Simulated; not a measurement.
# La, r2SCAN0: a self-consistent calculation at fixed positions

Program: an electronic-structure code (development build), plane waves with its own PAW datasets. The cell is a known structure type with other elements put in, then strained and with its atoms displaced. It was generated, and needn't be a real material.

## Input

Lengths are in Å, energies in eV and positions fractional. Keys for the starting density, mixing and convergence are left out.

```yaml
crystal:
  lattice:
    - [-2.143414, 2.192299, 2.140573]
    - [2.192798, -2.051729, 2.049387]
    - [2.073273, 1.981588, -2.000004]
  atoms:
    - { symbol: La, position: [0.928899, 0.029416, 0.954101] }
kpoints:
  mp_grid: { grid: [4, 4, 4], shift: [0, 0, 0] }
magnetization:
  spin_polarized: false
scf:
  occupations: { method: fermi_dirac }
hamiltonian:
  pseudopotentials: { kind: paw }
  xc: r2scan0
basis:
  ecutwfc: 500
```

## Result

The hybrid ran on the mesh above. Its free energy and density were then corrected to a 6×6×6 mesh, by adding the change that an r2SCAN run showed between the two meshes.

- Free energy: -6264.3767 eV per cell, -6264.3767 eV per atom (its zero depends on the PAW datasets)
- Valence electrons: 11
- k-points at the start of the run: 36
- Spin: not polarised

Electrons near each atom are the smooth valence density's integral over a sphere (radii in Å: La 1.40). The spheres may overlap, only waves up to 11 Å⁻¹ are summed, and the values aren't ionic charges.

| Atom | Electrons |
|---|---|
| La 1 | 8.20 |

Long-wave Fourier components of the smooth valence density, as its integral over the cell times exp(-iG·r), in electrons:

| h k l | d, Å | Re | Im |
|---|---|---|---|
| 1 0 0 | 3.056 | 3.61 | 1.73 |
| 1 -1 0 | 3.032 | 3.16 | 2.31 |
| 0 1 0 | 3.023 | 3.85 | -0.72 |
| 1 0 -1 | 2.949 | 3.72 | 0.59 |
| 0 0 1 | 2.929 | 3.56 | 1.06 |
| 0 1 -1 | 2.856 | 3.16 | -1.62 |
| 1 -1 -1 | 2.132 | 1.77 | 0.63 |
| 1 1 -1 | 2.091 | 1.77 | -0.05 |
| 1 -1 1 | 2.083 | 1.06 | 1.40 |
| 2 -1 0 | 1.762 | 0.35 | 0.65 |
| 1 1 0 | 1.757 | 0.68 | 0.18 |
| 2 -1 -1 | 1.754 | 0.51 | 0.51 |
| 2 0 -1 | 1.747 | 0.57 | 0.40 |
| 0 1 1 | 1.743 | 0.69 | 0.07 |

This state isn't known to be the ground state.
